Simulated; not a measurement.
# H4Br3Cl, PBE: a self-consistent calculation at fixed positions

Program: an electronic-structure code (development build), plane waves with its own PAW datasets. The cell is a crystal's, with a point defect. It was generated, and needn't be a real material.

## Input

Lengths are in Å, energies in eV and positions fractional. Keys for the starting density, mixing and convergence are left out.

```yaml
crystal:
  lattice:
    - [-5.310648, 0.016574, 5.950682]
    - [0.03167, -5.576098, 0.012947]
    - [2.681631, -0.022401, 2.998725]
  atoms:
    - { symbol: H, position: [0.482685, 0.823853, 0.081424] }
    - { symbol: H, position: [0.964147, 0.830112, 0.078239] }
    - { symbol: H, position: [0.028231, 0.315091, 0.958731] }
    - { symbol: H, position: [0.544264, 0.306929, 0.91605] }
    - { symbol: Br, position: [0.374413, 0.99062, 0.275144] }
    - { symbol: Br, position: [0.860541, 0.998503, 0.265812] }
    - { symbol: Cl, position: [0.120218, 0.498852, 0.734418] }
    - { symbol: Br, position: [0.62817, 0.484598, 0.74767] }
kpoints:
  mp_grid: { grid: [3, 3, 5], shift: [0.0, 0.0, 0.5] }
magnetization:
  spin_polarized: false
scf:
  occupations: { method: fermi_dirac }
  lower_state_search: "off"
hamiltonian:
  pseudopotentials: { kind: paw }
  xc: pbe
basis:
  ecutwfc: 420
```

## Result

- Free energy: -9494.3559 eV per cell, -1186.7945 eV per atom (its zero depends on the PAW datasets)
- Energy extrapolated to zero smearing: -9494.3559 eV per cell
- Valence electrons: 32
- k-points at the start of the run: 23
- Spin: not polarised

Electrons near each atom are the smooth valence density's integral over a sphere (radii in Å: H 0.66, Br 1.40, Cl 1.28). The spheres may overlap, only waves up to 11 Å⁻¹ are summed, and the values aren't ionic charges.

| Atom | Electrons |
|---|---|
| H 1 | 0.68 |
| H 2 | 0.70 |
| H 3 | 0.56 |
| H 4 | 0.79 |
| Br 5 | 6.19 |
| Br 6 | 6.20 |
| Cl 7 | 6.18 |
| Br 8 | 6.30 |

Long-wave Fourier components of the smooth valence density, as its integral over the cell times exp(-iG·r), in electrons:

| h k l | d, Å | Re | Im |
|---|---|---|---|
| 1 0 0 | 7.925 | -0.07 | 0.60 |
| 0 1 0 | 5.576 | -0.22 | -0.25 |
| 1 -1 0 | 4.572 | -1.32 | 0.33 |
| 1 1 0 | 4.549 | -0.33 | 0.55 |
| 0 0 1 | 3.997 | 0.92 | 0.45 |
| 2 0 0 | 3.963 | 1.90 | -0.67 |
| 1 0 1 | 3.742 | 0.37 | 1.15 |
| 1 0 -1 | 3.418 | -0.52 | -0.16 |
| 0 1 1 | 3.267 | 1.25 | -14.2 |
| 2 -1 0 | 3.238 | 0.91 | 13.9 |
| 0 1 -1 | 3.231 | -1.87 | 13.8 |
| 2 1 0 | 3.222 | -2.03 | 13.8 |
| 1 1 1 | 3.119 | -0.20 | -0.24 |
| 1 -1 1 | 3.095 | 0.71 | -0.61 |

This state isn't known to be the ground state.
